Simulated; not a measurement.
# OHI, PBE: a self-consistent calculation at fixed positions

Program: an electronic-structure code (development build), plane waves with its own PAW datasets. The system is an isolated atom, molecule or cluster in a periodic box.

## Input

Lengths are in Å, energies in eV and positions fractional. Keys for the starting density, mixing and convergence are left out.

```yaml
crystal:
  lattice:
    - [10.374234, 0.0, 0.0]
    - [0.0, 11.575068, 0.0]
    - [0.0, 0.0, 12.133633]
  atoms:
    - { symbol: O, position: [0.510525839, 0.533381286, 0.534567588] }
    - { symbol: H, position: [0.529175619, 0.578020426, 0.597446006] }
    - { symbol: I, position: [0.470824381, 0.421979574, 0.402553994] }
kpoints:
  mp_grid: { grid: [1, 1, 1], shift: [0.0, 0.0, 0.0] }
magnetization:
  spin_polarized: false
scf:
  occupations: { method: fermi_dirac }
  lower_state_search: "off"
hamiltonian:
  pseudopotentials: { kind: paw }
  xc: pbe
basis:
  ecutwfc: 420
```

## Result

- Free energy: -8092.7774 eV per cell, -2697.5925 eV per atom (its zero depends on the PAW datasets)
- Energy extrapolated to zero smearing: -8092.7572 eV per cell
- Valence electrons: 24
- k-points at the start of the run: 1
- Spin: not polarised

Electrons near each atom are the smooth valence density's integral over a sphere (radii in Å: O 0.95, H 0.66, I 1.40). The spheres may overlap, only waves up to 11 Å⁻¹ are summed, and the values aren't ionic charges.

| Atom | Electrons |
|---|---|
| O 1 | 5.80 |
| H 2 | 1.05 |
| I 3 | 14.88 |

Long-wave Fourier components of the smooth valence density, as its integral over the cell times exp(-iG·r), in electrons:

| h k l | d, Å | Re | Im |
|---|---|---|---|
| 0 0 1 | 12.134 | -20.0 | -7.53 |
| 0 1 0 | 11.575 | -21.0 | -5.93 |
| 1 0 0 | 10.374 | -22.6 | -2.36 |
| 0 1 1 | 8.375 | 13.0 | 10.7 |
| 0 1 -1 | 8.375 | 22.2 | -1.75 |
| 1 0 1 | 7.885 | 17.1 | 8.79 |
| 1 0 -1 | 7.885 | 20.6 | -5.17 |
| 1 1 0 | 7.726 | 18.4 | 7.45 |
| 1 -1 0 | 7.726 | 21.2 | -3.53 |
| 1 1 1 | 6.517 | -9.66 | -10.8 |
| 1 1 -1 | 6.517 | -21.2 | -0.51 |
| 1 -1 1 | 6.517 | -20.6 | -3.78 |
| 1 -1 -1 | 6.517 | -15.0 | 9.11 |
| 0 0 2 | 6.067 | 10.6 | 10.6 |

This state isn't known to be the ground state.
